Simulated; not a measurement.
# ZrTl, PBE: a self-consistent calculation at fixed positions

Program: an electronic-structure code (development build), plane waves with its own PAW datasets. The cell is a known structure type with other elements put in, then strained and with its atoms displaced. It was generated, and needn't be a real material.

## Input

Lengths are in Å, energies in eV and positions fractional. Keys for the starting density, mixing and convergence are left out.

```yaml
crystal:
  lattice:
    - [3.632788, 0.056116, 0.040913]
    - [0.056116, 3.671466, 0.07649]
    - [0.040913, 0.07649, 3.569758]
  atoms:
    - { symbol: Zr, position: [0.05516, 0.977839, 0.060039] }
    - { symbol: Tl, position: [0.576678, 0.452861, 0.481771] }
kpoints:
  mp_grid: { grid: [5, 5, 5], shift: [0.0, 0.5, 0.0] }
magnetization:
  spin_polarized: false
scf:
  occupations: { method: fermi_dirac }
  lower_state_search: "off"
hamiltonian:
  pseudopotentials: { kind: paw }
  xc: pbe
basis:
  ecutwfc: 420
```

## Result

- Free energy: -15627.7039 eV per cell, -7813.8519 eV per atom (its zero depends on the PAW datasets)
- Energy extrapolated to zero smearing: -15627.6578 eV per cell
- Valence electrons: 25
- k-points at the start of the run: 63
- Spin: not polarised

Electrons near each atom are the smooth valence density's integral over a sphere (radii in Å: Zr 1.40, Tl 1.40). The spheres may overlap, only waves up to 11 Å⁻¹ are summed, and the values aren't ionic charges.

| Atom | Electrons |
|---|---|
| Zr 1 | 9.94 |
| Tl 2 | 11.48 |

Long-wave Fourier components of the smooth valence density, as its integral over the cell times exp(-iG·r), in electrons:

| h k l | d, Å | Re | Im |
|---|---|---|---|
| 0 1 0 | 3.668 | -0.83 | -1.44 |
| 1 0 0 | 3.631 | -0.60 | 1.41 |
| 0 0 1 | 3.567 | -1.57 | -3.56 |
| 1 1 0 | 2.620 | 10.6 | -2.09 |
| 0 1 1 | 2.612 | 10.1 | 1.17 |
| 1 0 1 | 2.573 | 8.92 | -5.23 |
| 1 -1 0 | 2.542 | 8.13 | -6.12 |
| 1 0 -1 | 2.517 | 9.20 | -2.96 |
| 0 1 -1 | 2.505 | 9.39 | 3.26 |
| 1 1 1 | 2.159 | -1.28 | -1.70 |
| 1 -1 -1 | 2.084 | 0.89 | 2.77 |
| 1 1 -1 | 2.067 | -0.46 | 1.75 |
| 1 -1 1 | 2.057 | -0.92 | -0.12 |
| 0 2 0 | 1.834 | 5.23 | 2.51 |

This state isn't known to be the ground state.
